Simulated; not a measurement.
# Sr4O7MoFe, PBE: a self-consistent calculation at fixed positions

Program: an electronic-structure code (development build), plane waves with its own PAW datasets. The system is an isolated atom, molecule or cluster in a periodic box.

## Input

Lengths are in Å, energies in eV and positions fractional. Keys for the starting density, mixing and convergence are left out.

```yaml
crystal:
  lattice:
    - [15.366147, 0.0, 0.0]
    - [0.0, 15.366147, 0.0]
    - [0.0, 0.0, 15.366147]
  atoms:
    - { symbol: Sr, position: [0.407492299, 0.408960675, 0.369777421] }
    - { symbol: O, position: [0.591039325, 0.408960675, 0.377590776] }
    - { symbol: O, position: [0.5, 0.31792135, 0.5] }
    - { symbol: Sr, position: [0.407492299, 0.408960675, 0.630222579] }
    - { symbol: O, position: [0.314984598, 0.5, 0.5] }
    - { symbol: Sr, position: [0.591039325, 0.592507701, 0.369777421] }
    - { symbol: Mo, position: [0.407492299, 0.592507701, 0.5] }
    - { symbol: O, position: [0.5, 0.5, 0.5] }
    - { symbol: O, position: [0.5, 0.685015402, 0.5] }
    - { symbol: Sr, position: [0.591039325, 0.592507701, 0.630222579] }
    - { symbol: O, position: [0.591039325, 0.408960675, 0.622409224] }
    - { symbol: O, position: [0.68207865, 0.5, 0.5] }
    - { symbol: Fe, position: [0.591039325, 0.408960675, 0.5] }
kpoints:
  mp_grid: { grid: [1, 1, 1], shift: [0.0, 0.0, 0.0] }
magnetization:
  spin_polarized: false
scf:
  occupations: { method: fermi_dirac }
  lower_state_search: "off"
hamiltonian:
  pseudopotentials: { kind: paw }
  xc: pbe
basis:
  ecutwfc: 420
```

## Result

- Free energy: -27579.5905 eV per cell, -2121.5070 eV per atom (its zero depends on the PAW datasets)
- Energy extrapolated to zero smearing: -27579.2502 eV per cell
- Valence electrons: 112
- k-points at the start of the run: 1
- Spin: not polarised

Electrons near each atom are the smooth valence density's integral over a sphere (radii in Å: Sr 1.40, O 0.95, Mo 1.40, Fe 1.40). The spheres may overlap, only waves up to 11 Å⁻¹ are summed, and the values aren't ionic charges.

| Atom | Electrons |
|---|---|
| Sr 1 | 7.93 |
| O 2 | 5.48 |
| O 3 | 5.45 |
| Sr 4 | 7.93 |
| O 5 | 5.52 |
| Sr 6 | 7.93 |
| Mo 7 | 12.63 |
| O 8 | 5.62 |
| O 9 | 5.52 |
| Sr 10 | 7.93 |
| O 11 | 5.48 |
| O 12 | 5.45 |
| Fe 13 | 16.27 |

Long-wave Fourier components of the smooth valence density, as its integral over the cell times exp(-iG·r), in electrons:

| h k l | d, Å | Re | Im |
|---|---|---|---|
| 0 0 1 | 15.366 | -94.5 | 0.00 |
| 0 1 0 | 15.366 | -89.4 | -7.64 |
| 1 0 0 | 15.366 | -89.4 | 7.64 |
| 0 1 1 | 10.866 | 75.2 | 5.78 |
| 0 1 -1 | 10.866 | 75.2 | 5.78 |
| 1 0 1 | 10.866 | 75.2 | -5.78 |
| 1 0 -1 | 10.866 | 75.2 | -5.78 |
| 1 1 0 | 10.866 | 71.8 | 0.00 |
| 1 -1 0 | 10.866 | 67.7 | -12.8 |
| 1 1 1 | 8.872 | -62.2 | 0.00 |
| 1 1 -1 | 8.872 | -62.2 | 0.00 |
| 1 -1 1 | 8.872 | -54.1 | 9.72 |
| 1 -1 -1 | 8.872 | -54.1 | 9.72 |
| 0 0 2 | 7.683 | 56.0 | 0.00 |

This state isn't known to be the ground state.
